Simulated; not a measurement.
# Os4Si3La2, PBE: a self-consistent calculation at fixed positions

Program: an electronic-structure code (development build), plane waves with its own PAW datasets. The cell is a crystal's, with a point defect. It was generated, and needn't be a real material.

## Input

Lengths are in Å, energies in eV and positions fractional. Keys for the starting density, mixing and convergence are left out.

```yaml
crystal:
  lattice:
    - [-2.138229, 2.065807, 5.142477]
    - [4.238718, -0.002591, -0.014672]
    - [2.133048, 6.330748, -5.200292]
  atoms:
    - { symbol: Os, position: [0.120803, 0.249473, 0.625088] }
    - { symbol: Os, position: [0.611314, 0.264401, 0.107432] }
    - { symbol: Os, position: [0.365887, 0.736204, 0.874139] }
    - { symbol: Os, position: [0.880043, 0.724391, 0.388058] }
    - { symbol: Si, position: [0.046283, 0.360976, 0.306147] }
    - { symbol: Si, position: [0.456678, 0.639565, 0.183926] }
    - { symbol: Si, position: [0.933179, 0.646335, 0.685551] }
    - { symbol: La, position: [0.994269, 0.991156, 0.996821] }
    - { symbol: La, position: [0.517465, 0.990224, 0.493913] }
kpoints:
  mp_grid: { grid: [4, 5, 3], shift: [0.0, 0.0, 0.0] }
magnetization:
  spin_polarized: false
scf:
  occupations: { method: fermi_dirac }
  lower_state_search: "off"
hamiltonian:
  pseudopotentials: { kind: paw }
  xc: pbe
basis:
  ecutwfc: 420
```

## Result

- Free energy: -59947.7117 eV per cell, -6660.8569 eV per atom (its zero depends on the PAW datasets)
- Energy extrapolated to zero smearing: -59947.5745 eV per cell
- Valence electrons: 98
- k-points at the start of the run: 31
- Spin: not polarised

Electrons near each atom are the smooth valence density's integral over a sphere (radii in Å: Os 1.40, Si 1.40, La 1.40). The spheres may overlap, only waves up to 11 Å⁻¹ are summed, and the values aren't ionic charges.

| Atom | Electrons |
|---|---|
| Os 1 | 14.81 |
| Os 2 | 14.84 |
| Os 3 | 14.73 |
| Os 4 | 15.00 |
| Si 5 | 3.73 |
| Si 6 | 3.86 |
| Si 7 | 3.87 |
| La 8 | 8.21 |
| La 9 | 8.23 |

Long-wave Fourier components of the smooth valence density, as its integral over the cell times exp(-iG·r), in electrons:

| h k l | d, Å | Re | Im |
|---|---|---|---|
| 0 0 1 | 7.812 | -0.90 | -1.11 |
| 1 0 0 | 5.280 | 2.77 | -0.65 |
| 1 0 -1 | 5.149 | -38.0 | -5.02 |
| 1 -1 -1 | 3.929 | 9.99 | -0.33 |
| 0 1 0 | 3.910 | 4.22 | 2.02 |
| 0 0 2 | 3.906 | 11.8 | -0.70 |
| 1 0 1 | 3.869 | 4.72 | 0.94 |
| 1 -1 0 | 3.723 | -0.36 | 0.04 |
| 1 0 -2 | 3.718 | -2.22 | 2.06 |
| 0 1 1 | 3.712 | -0.91 | 1.10 |
| 1 -1 -2 | 3.330 | 0.83 | 0.09 |
| 0 1 -1 | 3.315 | 0.99 | -2.63 |
| 1 -1 1 | 2.985 | -24.3 | -0.33 |
| 0 1 2 | 2.981 | -24.9 | -1.11 |

This state isn't known to be the ground state.
